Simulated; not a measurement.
# Hg2Na6S4, a composed functional: a self-consistent calculation at fixed positions

Program: an electronic-structure code (development build), plane waves with its own PAW datasets. The cell is a known structure type with other elements put in, at an estimated volume, with no exact symmetry. It was generated, and needn't be a real material.

## Input

Lengths are in Å, energies in eV and positions fractional. Keys for the starting density, mixing and convergence are left out.

```yaml
crystal:
  lattice:
    - [-0.02182858, 0.02127325, 7.01216711]
    - [6.50763671, 0.00704998, -0.02019465]
    - [3.27168339, 6.38847264, -3.49677563]
  atoms:
    - { symbol: Hg, position: [0.005378, 0.006506, 0.995929] }
    - { symbol: Hg, position: [0.505196, 0.02011, 0.993515] }
    - { symbol: Na, position: [0.270732, 0.52021, 0.986545] }
    - { symbol: Na, position: [0.782928, 0.502262, 0.004435] }
    - { symbol: S, position: [0.110069, 0.155061, 0.243247] }
    - { symbol: S, position: [0.849736, 0.83336, 0.746236] }
    - { symbol: S, position: [0.364151, 0.391257, 0.735275] }
    - { symbol: S, position: [0.657236, 0.579472, 0.256927] }
    - { symbol: Na, position: [0.45923, 0.788251, 0.434312] }
    - { symbol: Na, position: [0.982827, 0.238652, 0.508994] }
    - { symbol: Na, position: [0.556134, 0.205466, 0.539383] }
    - { symbol: Na, position: [0.955089, 0.769038, 0.48153] }
kpoints:
  mp_grid: { grid: [3, 3, 3], shift: [0.5, 0.0, 0.5] }
magnetization:
  spin_polarized: false
scf:
  occupations: { method: fermi_dirac }
  lower_state_search: "off"
hamiltonian:
  pseudopotentials: { kind: paw }
  xc: { exchange: b88, correlation: lyp }
basis:
  ecutwfc: 420
```

## Result

- Free energy: -40253.1283 eV per cell, -3354.4274 eV per atom (its zero depends on the PAW datasets)
- Energy extrapolated to zero smearing: -40253.0326 eV per cell
- Valence electrons: 118
- k-points at the start of the run: 14
- Spin: not polarised

Electrons near each atom are the smooth valence density's integral over a sphere (radii in Å: Hg 1.40, Na 1.40, S 1.32). The spheres may overlap, only waves up to 11 Å⁻¹ are summed, and the values aren't ionic charges.

| Atom | Electrons |
|---|---|
| Hg 1 | 18.66 |
| Hg 2 | 18.68 |
| Na 3 | 8.27 |
| Na 4 | 8.42 |
| S 5 | 5.38 |
| S 6 | 5.38 |
| S 7 | 5.41 |
| S 8 | 5.33 |
| Na 9 | 8.27 |
| Na 10 | 8.34 |
| Na 11 | 8.31 |
| Na 12 | 8.30 |

Long-wave Fourier components of the smooth valence density, as its integral over the cell times exp(-iG·r), in electrons:

| h k l | d, Å | Re | Im |
|---|---|---|---|
| 0 0 1 | 6.396 | 19.6 | -0.20 |
| 1 0 0 | 6.165 | 1.78 | 5.10 |
| 1 0 -1 | 6.133 | -0.37 | -3.12 |
| 0 1 1 | 5.805 | 17.3 | -0.81 |
| 0 1 0 | 5.795 | 21.2 | -2.28 |
| 1 -1 -1 | 4.785 | 2.18 | -2.53 |
| 1 1 0 | 4.755 | -0.54 | 0.84 |
| 1 -1 0 | 3.836 | 8.10 | -0.53 |
| 1 -1 -2 | 3.827 | -13.0 | 0.12 |
| 1 1 1 | 3.826 | -19.4 | -0.77 |
| 1 1 -1 | 3.805 | 18.7 | 1.42 |
| 1 0 1 | 3.653 | -0.04 | -4.24 |
| 1 0 -2 | 3.633 | 0.24 | 4.40 |
| 0 1 2 | 3.570 | 9.00 | -1.05 |

This state isn't known to be the ground state.
